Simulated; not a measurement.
# MnS2La, HSE06: a self-consistent calculation at fixed positions

Program: an electronic-structure code (development build), plane waves with its own PAW datasets. The cell is a known structure type with other elements put in, at an estimated volume. It was generated, and needn't be a real material.

## Input

Lengths are in Å, energies in eV and positions fractional. Keys for the starting density, mixing and convergence are left out.

```yaml
crystal:
  lattice:
    - [3.858493, 0.0, 0.0]
    - [-1.929246, 3.341554, 0.0]
    - [-1.929246, 1.113848, 6.492533]
  atoms:
    - { symbol: Mn, position: [0.0, 0.0, 0.0], spin: 4.5 }
    - { symbol: S, position: [0.25731, 0.74269, 0.77193] }
    - { symbol: S, position: [0.74269, 0.25731, 0.22807] }
    - { symbol: La, position: [0.5, 0.5, 0.5] }
kpoints:
  mp_grid: { grid: [3, 3, 2], shift: [0, 0, 0] }
magnetization:
  spin_polarized: true
scf:
  occupations: { method: fermi_dirac }
hamiltonian:
  pseudopotentials: { kind: paw }
  xc: hse06
basis:
  ecutwfc: 420
```

## Result

The hybrid ran on the mesh above. Its free energy and density were then corrected to a 6×6×3 mesh, by adding the change that a PBE run showed between the two meshes.

- Free energy: -11964.1331 eV per cell, -2991.0333 eV per atom (its zero depends on the PAW datasets)
- Valence electrons: 38
- k-points at the start of the run: 8
- Spin: collinear
- Total spin moment of the cell: about 4.4 μB

Electrons near each atom are the smooth valence density's integral over a sphere (radii in Å: Mn 1.40, S 1.32, La 1.40). The spheres may overlap, only waves up to 11 Å⁻¹ are summed, and the values aren't ionic charges. The spin moments are the program's own, from other spheres that don't overlap.

| Atom | Electrons | Spin moment, μB |
|---|---|---|
| Mn 1 | 13.79 | 4.48 |
| S 2 | 5.48 | 0.05 |
| S 3 | 5.48 | 0.05 |
| La 4 | 8.29 | -0.01 |

Long-wave Fourier components of the smooth valence density, as its integral over the cell times exp(-iG·r), in electrons:

| h k l | d, Å | Re | Im |
|---|---|---|---|
| 0 0 1 | 6.492 | 6.41 | 0.00 |
| 0 1 0 | 3.293 | 5.93 | 0.00 |
| 1 0 0 | 3.293 | 5.93 | 0.00 |
| 1 -1 -1 | 3.293 | 5.93 | 0.00 |
| 0 0 2 | 3.246 | 9.44 | 0.00 |
| 0 1 1 | 3.161 | 9.14 | 0.00 |
| 1 0 -1 | 3.161 | 9.14 | 0.00 |
| 1 -1 0 | 3.161 | 9.14 | 0.00 |
| 0 1 -1 | 2.755 | 17.7 | 0.00 |
| 1 -1 -2 | 2.755 | 17.7 | 0.00 |
| 1 0 1 | 2.755 | 17.7 | 0.00 |
| 1 0 -2 | 2.536 | 5.60 | 0.00 |
| 0 1 2 | 2.536 | 5.60 | 0.00 |
| 1 -1 1 | 2.536 | 5.59 | 0.00 |

This state isn't known to be the ground state.
